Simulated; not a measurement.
# S7Sc4Mn2, a composed functional: a self-consistent calculation at fixed positions

Program: an electronic-structure code (development build), plane waves with its own PAW datasets. The cell is a crystal's, with a point defect. It was generated, and needn't be a real material.

## Input

Lengths are in Å, energies in eV and positions fractional. Keys for the starting density, mixing and convergence are left out.

```yaml
crystal:
  lattice:
    - [0.001565, 5.343725, 5.343806]
    - [5.345872, 0.000871, 5.3445]
    - [5.347904, 5.346451, -0.001161]
  atoms:
    - { symbol: S, position: [0.241041, 0.267827, 0.275981] }
    - { symbol: S, position: [0.278624, 0.735958, 0.743037] }
    - { symbol: S, position: [0.738288, 0.276139, 0.756115] }
    - { symbol: S, position: [0.730436, 0.266762, 0.2408] }
    - { symbol: S, position: [0.767272, 0.734646, 0.73068] }
    - { symbol: S, position: [0.253221, 0.724129, 0.256879] }
    - { symbol: S, position: [0.758143, 0.751897, 0.241674] }
    - { symbol: Sc, position: [0.494095, 0.473848, 0.500074] }
    - { symbol: Sc, position: [0.002785, 0.50907, 0.488455] }
    - { symbol: Sc, position: [0.494699, 0.505053, 0.008613] }
    - { symbol: Sc, position: [0.489365, 0.997932, 0.498176] }
    - { symbol: Mn, position: [0.143527, 0.137075, 0.110053] }
    - { symbol: Mn, position: [0.859431, 0.884291, 0.906452] }
kpoints:
  mp_grid: { grid: [3, 3, 3], shift: [0.0, 0.0, 0.0] }
magnetization:
  spin_polarized: false
scf:
  occupations: { method: fermi_dirac }
  lower_state_search: "off"
hamiltonian:
  pseudopotentials: { kind: paw }
  xc:
    exchange: { pbe: { weight: 1.0, kappa: 0.525, mu: 0.2091 } }
    correlation: pbe
basis:
  ecutwfc: 420
```

## Result

- Free energy: -22589.0732 eV per cell, -1737.6210 eV per atom (its zero depends on the PAW datasets)
- Energy extrapolated to zero smearing: -22588.6728 eV per cell
- Valence electrons: 116
- k-points at the start of the run: 14
- Spin: not polarised

Electrons near each atom are the smooth valence density's integral over a sphere (radii in Å: S 1.32, Sc 1.40, Mn 1.40). The spheres may overlap, only waves up to 11 Å⁻¹ are summed, and the values aren't ionic charges.

| Atom | Electrons |
|---|---|
| S 1 | 5.43 |
| S 2 | 5.33 |
| S 3 | 5.35 |
| S 4 | 5.36 |
| S 5 | 5.31 |
| S 6 | 5.40 |
| S 7 | 5.48 |
| Sc 8 | 9.43 |
| Sc 9 | 9.63 |
| Sc 10 | 9.62 |
| Sc 11 | 9.46 |
| Mn 12 | 13.93 |
| Mn 13 | 14.39 |

Long-wave Fourier components of the smooth valence density, as its integral over the cell times exp(-iG·r), in electrons:

| h k l | d, Å | Re | Im |
|---|---|---|---|
| 0 0 1 | 6.174 | 2.00 | -7.39 |
| 1 1 1 | 6.173 | 3.78 | 5.76 |
| 0 1 0 | 6.171 | -3.10 | 3.22 |
| 1 0 0 | 6.170 | -2.42 | 3.46 |
| 0 1 1 | 5.346 | -1.13 | 1.37 |
| 1 1 0 | 5.345 | 1.57 | 2.48 |
| 1 0 1 | 5.345 | -3.91 | 1.47 |
| 1 1 2 | 3.781 | -26.6 | 3.10 |
| 1 0 -1 | 3.780 | 26.0 | 3.11 |
| 0 1 -1 | 3.780 | 26.5 | -0.67 |
| 1 2 1 | 3.780 | -20.3 | 8.55 |
| 2 1 1 | 3.779 | -19.6 | 3.20 |
| 1 -1 0 | 3.779 | 19.7 | -0.14 |
| 0 1 2 | 3.224 | -19.2 | -1.78 |

This state isn't known to be the ground state.
